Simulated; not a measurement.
# Cs4Pd2C4, r2SCAN: a self-consistent calculation at fixed positions

Program: an electronic-structure code (development build), plane waves with its own PAW datasets. The cell is a slab in vacuum. It was generated, and needn't be a real material.

## Input

Lengths are in Å, energies in eV and positions fractional. Keys for the starting density, mixing and convergence are left out.

```yaml
crystal:
  lattice:
    - [5.477411, 0.0, 0.0]
    - [0.574087, 5.369718, 0.0]
    - [0.0, 0.0, 24.81347411]
  atoms:
    - { symbol: Cs, position: [0.424451, 0.284309, 0.34255582] }
    - { symbol: Cs, position: [0.910295, 0.344535, 0.52918673] }
    - { symbol: Cs, position: [0.896744, 0.764353, 0.40545591] }
    - { symbol: Cs, position: [0.408289, 0.818028, 0.59124064] }
    - { symbol: Pd, position: [0.414293, 0.046843, 0.46710346] }
    - { symbol: Pd, position: [0.911234, 0.108813, 0.65567806] }
    - { symbol: C, position: [0.410591, 0.432073, 0.46767099] }
    - { symbol: C, position: [0.903024, 0.481069, 0.65707948] }
    - { symbol: C, position: [0.402575, 0.664809, 0.4673944] }
    - { symbol: C, position: [0.918848, 0.730083, 0.65744418] }
kpoints:
  mp_grid: { grid: [4, 4, 1], shift: [0.5, 0.0, 0.0] }
magnetization:
  spin_polarized: false
scf:
  occupations: { method: methfessel_paxton, width: 0.0424 }
  lower_state_search: "off"
hamiltonian:
  pseudopotentials: { kind: paw }
  xc: r2scan
efield:
  axis: 3
  dipole_correction: true
basis:
  ecutwfc: 500
```

## Result

- Free energy: -37718.5159 eV per cell, -3771.8516 eV per atom (its zero depends on the PAW datasets)
- Energy extrapolated to zero smearing: -37718.5150 eV per cell
- Valence electrons: 88
- k-points at the start of the run: 8
- Spin: not polarised

Electrons near each atom are the smooth valence density's integral over a sphere (radii in Å: Cs 1.40, Pd 1.40, C 1.06). The spheres may overlap, only waves up to 11 Å⁻¹ are summed, and the values aren't ionic charges.

| Atom | Electrons |
|---|---|
| Cs 1 | 6.68 |
| Cs 2 | 6.71 |
| Cs 3 | 6.70 |
| Cs 4 | 6.70 |
| Pd 5 | 17.49 |
| Pd 6 | 17.38 |
| C 7 | 4.27 |
| C 8 | 3.99 |
| C 9 | 4.28 |
| C 10 | 3.98 |

Long-wave Fourier components of the smooth valence density, as its integral over the cell times exp(-iG·r), in electrons:

| h k l | d, Å | Re | Im |
|---|---|---|---|
| 0 0 1 | 24.814 | -67.8 | 10.4 |
| 0 0 2 | 12.407 | 24.5 | -8.53 |
| 0 0 3 | 8.271 | 7.57 | -6.77 |
| 0 0 4 | 6.203 | -9.34 | 24.1 |
| 1 0 0 | 5.446 | -0.68 | 0.86 |
| 0 1 0 | 5.370 | 16.7 | -9.25 |
| 1 0 1 | 5.320 | -4.88 | 22.7 |
| 1 0 -1 | 5.320 | 17.8 | -16.5 |
| 0 1 1 | 5.248 | -11.5 | 11.6 |
| 0 1 -1 | 5.248 | -14.4 | -0.84 |
| 1 0 2 | 4.987 | -5.25 | -33.7 |
| 1 0 -2 | 4.987 | -31.0 | 11.3 |
| 0 0 5 | 4.963 | -9.01 | -29.8 |
| 0 1 2 | 4.928 | 2.55 | -3.41 |

This state isn't known to be the ground state.
